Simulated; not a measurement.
# Rb4Si4H8, a composed functional: a self-consistent calculation at fixed positions

Program: an electronic-structure code (development build), plane waves with its own PAW datasets. The cell is a known structure type with other elements put in, at an estimated volume. It was generated, and needn't be a real material.

## Input

Lengths are in Å, energies in eV and positions fractional. Keys for the starting density, mixing and convergence are left out.

```yaml
crystal:
  lattice:
    - [7.423669, 0.0, 0.0]
    - [0.0, 4.465795, 0.0]
    - [0.0, 0.0, 9.508264]
  atoms:
    - { symbol: Rb, position: [0.3828, 0.25, 0.1734] }
    - { symbol: Rb, position: [0.1172, 0.75, 0.6734] }
    - { symbol: Rb, position: [0.8828, 0.25, 0.3266] }
    - { symbol: Rb, position: [0.6172, 0.75, 0.8266] }
    - { symbol: Si, position: [0.4365, 0.25, 0.5351] }
    - { symbol: Si, position: [0.0635, 0.75, 0.0351] }
    - { symbol: Si, position: [0.9365, 0.25, 0.9649] }
    - { symbol: Si, position: [0.5635, 0.75, 0.4649] }
    - { symbol: H, position: [0.2229, 0.25, 0.4822] }
    - { symbol: H, position: [0.2771, 0.75, 0.9822] }
    - { symbol: H, position: [0.7229, 0.25, 0.0178] }
    - { symbol: H, position: [0.7771, 0.75, 0.5178] }
    - { symbol: H, position: [0.1044, 0.75, 0.2056] }
    - { symbol: H, position: [0.3956, 0.25, 0.7056] }
    - { symbol: H, position: [0.6044, 0.75, 0.2944] }
    - { symbol: H, position: [0.8956, 0.25, 0.7944] }
kpoints:
  mp_grid: { grid: [3, 4, 2], shift: [0.5, 0.0, 0.0] }
magnetization:
  spin_polarized: false
scf:
  occupations: { method: gaussian, width: 0.1392 }
  lower_state_search: "off"
hamiltonian:
  pseudopotentials: { kind: paw }
  xc: { exchange: { rpbe: 0.58, pbe: 0.42 }, correlation: pbe }
basis:
  ecutwfc: 420
```

## Result

- Free energy: -15760.9084 eV per cell, -985.0568 eV per atom (its zero depends on the PAW datasets)
- Energy extrapolated to zero smearing: -15760.8738 eV per cell
- Valence electrons: 60
- k-points at the start of the run: 12
- Spin: not polarised

Electrons near each atom are the smooth valence density's integral over a sphere (radii in Å: Rb 1.40, Si 1.40, H 0.66). The spheres may overlap, only waves up to 11 Å⁻¹ are summed, and the values aren't ionic charges.

| Atom | Electrons |
|---|---|
| Rb 1 | 7.48 |
| Rb 2 | 7.48 |
| Rb 3 | 7.48 |
| Rb 4 | 7.48 |
| Si 5 | 3.40 |
| Si 6 | 3.40 |
| Si 7 | 3.40 |
| Si 8 | 3.40 |
| H 9 | 0.66 |
| H 10 | 0.66 |
| H 11 | 0.66 |
| H 12 | 0.66 |
| H 13 | 0.66 |
| H 14 | 0.66 |
| H 15 | 0.66 |
| H 16 | 0.66 |

Long-wave Fourier components of the smooth valence density, as its integral over the cell times exp(-iG·r), in electrons:

| h k l | d, Å | Re | Im |
|---|---|---|---|
| 1 0 1 | 5.851 | 0.98 | 0.00 |
| 1 0 -1 | 5.851 | 0.98 | 0.00 |
| 0 0 2 | 4.754 | -5.14 | 0.00 |
| 0 1 1 | 4.042 | -15.3 | 0.00 |
| 0 1 -1 | 4.042 | 15.3 | 0.00 |
| 1 0 2 | 4.003 | -13.7 | 0.00 |
| 1 0 -2 | 4.003 | 13.7 | 0.00 |
| 2 0 0 | 3.712 | 4.60 | 0.00 |
| 1 1 1 | 3.550 | -0.44 | 0.00 |
| 1 1 -1 | 3.550 | -0.44 | 0.00 |
| 1 -1 1 | 3.550 | 0.44 | 0.00 |
| 1 -1 -1 | 3.550 | 0.44 | 0.00 |
| 2 0 1 | 3.458 | 13.3 | 0.00 |
| 2 0 -1 | 3.458 | -13.3 | 0.00 |

This state isn't known to be the ground state.
